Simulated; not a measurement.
# Si2CaCu2, a composed functional: a self-consistent calculation at fixed positions

Program: an electronic-structure code (development build), plane waves with its own PAW datasets. The cell is strained, with displaced atoms. It was generated, and needn't be a real material.

## Input

Lengths are in Å, energies in eV and positions fractional. Keys for the starting density, mixing and convergence are left out.

```yaml
crystal:
  lattice:
    - [0.059255, 4.137799, 0.02648]
    - [4.000638, 0.059255, -0.057635]
    - [2.101277, 2.065756, -5.220849]
  atoms:
    - { symbol: Si, position: [0.386055, 0.366594, 0.239564] }
    - { symbol: Si, position: [0.637082, 0.600148, 0.756914] }
    - { symbol: Ca, position: [0.99128, 0.99728, 0.002813] }
    - { symbol: Cu, position: [0.729338, 0.260955, 0.479451] }
    - { symbol: Cu, position: [0.261722, 0.765053, 0.506698] }
kpoints:
  mp_grid: { grid: [5, 5, 4], shift: [0.0, 0.0, 0.0] }
magnetization:
  spin_polarized: false
scf:
  occupations: { method: tetrahedron }
  lower_state_search: "off"
hamiltonian:
  pseudopotentials: { kind: paw }
  xc: { exchange: pbe, correlation: pbe }
basis:
  ecutwfc: 420
```

## Result

- Free energy: -16340.5478 eV per cell, -3268.1096 eV per atom (its zero depends on the PAW datasets)
- Valence electrons: 56
- k-points at the start of the run: 51
- Spin: not polarised

Electrons near each atom are the smooth valence density's integral over a sphere (radii in Å: Si 1.40, Ca 1.40, Cu 1.40). The spheres may overlap, only waves up to 11 Å⁻¹ are summed, and the values aren't ionic charges.

| Atom | Electrons |
|---|---|
| Si 1 | 3.50 |
| Si 2 | 3.38 |
| Ca 3 | 8.47 |
| Cu 4 | 18.70 |
| Cu 5 | 18.70 |

Long-wave Fourier components of the smooth valence density, as its integral over the cell times exp(-iG·r), in electrons:

| h k l | d, Å | Re | Im |
|---|---|---|---|
| 0 0 1 | 5.203 | -26.1 | -1.64 |
| 1 0 0 | 3.861 | 0.85 | 0.48 |
| 1 0 1 | 3.826 | 9.91 | 0.86 |
| 0 1 1 | 3.768 | 0.97 | -0.18 |
| 0 1 0 | 3.697 | 4.39 | -0.20 |
| 1 1 1 | 2.918 | -20.8 | 0.67 |
| 1 -1 0 | 2.833 | -21.0 | -3.25 |
| 1 0 -1 | 2.675 | 6.44 | 0.27 |
| 0 1 2 | 2.658 | 11.0 | 0.07 |
| 1 0 2 | 2.641 | -1.51 | -0.81 |
| 0 0 2 | 2.602 | 30.1 | 2.12 |
| 0 1 -1 | 2.584 | 7.56 | 0.01 |
| 1 1 2 | 2.557 | 30.6 | 1.03 |
| 1 1 0 | 2.533 | 31.2 | -1.08 |

This state isn't known to be the ground state.
